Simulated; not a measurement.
# Rh6B4Ce2, r2SCAN: a self-consistent calculation at fixed positions

Program: an electronic-structure code (development build), plane waves with its own PAW datasets. The cell matches entry 1533605 of the Crystallography Open Database, at 1.044 times its volume per atom.

## Input

Lengths are in Å, energies in eV and positions fractional. Keys for the starting density, mixing and convergence are left out.

```yaml
crystal:
  lattice:
    - [2.77494791, 4.80635182, 0.0]
    - [8.32484372, -4.80635182, 0.0]
    - [0.0, 0.0, 3.12498704]
  atoms:
    - { symbol: Rh, position: [0.25, 0.75, 0.5] }
    - { symbol: Rh, position: [0.75, 0.25, 0.5] }
    - { symbol: Rh, position: [0.25, 0.25, 0.5] }
    - { symbol: Rh, position: [0.75, 0.75, 0.5] }
    - { symbol: Rh, position: [0.0, 0.5, 0.5] }
    - { symbol: Rh, position: [0.5, 0.0, 0.5] }
    - { symbol: B, position: [0.0, 0.3333, 0.0] }
    - { symbol: B, position: [0.5, 0.8333, 0.0] }
    - { symbol: B, position: [0.49995, 0.16665, 0.0] }
    - { symbol: B, position: [0.99995, 0.66665, 0.0] }
    - { symbol: Ce, position: [0.0, 0.0, 0.0] }
    - { symbol: Ce, position: [0.5, 0.5, 0.0] }
kpoints:
  mp_grid: { grid: [3, 2, 6], shift: [0.5, 0.5, 0.0] }
magnetization:
  spin_polarized: true
scf:
  occupations: { method: fermi_dirac }
hamiltonian:
  pseudopotentials: { kind: paw }
  xc: r2scan
basis:
  ecutwfc: 500
```

## Result

- Free energy: -52306.3495 eV per cell, -4358.8625 eV per atom (its zero depends on the PAW datasets)
- Energy extrapolated to zero smearing: -52306.2513 eV per cell
- Valence electrons: 138
- k-points at the start of the run: 12
- Spin: collinear
- Total spin moment of the cell: about 1.9 μB

Electrons near each atom are the smooth valence density's integral over a sphere (radii in Å: Rh 1.40, B 1.15, Ce 1.40). The spheres may overlap, only waves up to 11 Å⁻¹ are summed, and the values aren't ionic charges. The spin moments are the program's own, from other spheres that don't overlap.

| Atom | Electrons | Spin moment, μB |
|---|---|---|
| Rh 1 | 16.56 | -0.03 |
| Rh 2 | 16.56 | -0.03 |
| Rh 3 | 16.56 | -0.03 |
| Rh 4 | 16.56 | -0.03 |
| Rh 5 | 16.56 | -0.03 |
| Rh 6 | 16.56 | -0.03 |
| B 7 | 2.90 | 0.00 |
| B 8 | 2.90 | 0.00 |
| B 9 | 2.90 | 0.00 |
| B 10 | 2.90 | 0.00 |
| Ce 11 | 9.39 | 0.89 |
| Ce 12 | 9.39 | 0.89 |

Long-wave Fourier components of the smooth valence density, as its integral over the cell times exp(-iG·r), in electrons:

| h k l | d, Å | Re | Im |
|---|---|---|---|
| 1 -1 0 | 4.806 | -16.5 | 0.00 |
| 1 1 0 | 4.806 | -16.5 | 0.00 |
| 0 2 0 | 4.806 | -16.5 | 0.00 |
| 0 0 1 | 3.125 | -51.0 | 0.00 |
| 2 0 0 | 2.775 | -7.74 | 0.00 |
| 1 -3 0 | 2.775 | -7.74 | 0.00 |
| 1 3 0 | 2.775 | -7.74 | 0.00 |
| 1 -1 1 | 2.620 | 23.6 | 0.00 |
| 1 -1 -1 | 2.620 | 23.6 | 0.00 |
| 1 1 1 | 2.620 | 23.6 | 0.00 |
| 1 1 -1 | 2.620 | 23.6 | 0.00 |
| 0 2 1 | 2.620 | 23.6 | 0.00 |
| 0 2 -1 | 2.620 | 23.6 | 0.00 |
| 2 -2 0 | 2.403 | 55.3 | 0.00 |

This state isn't known to be the ground state. An open f shell has many self-consistent states, and a run often ends in a higher one.
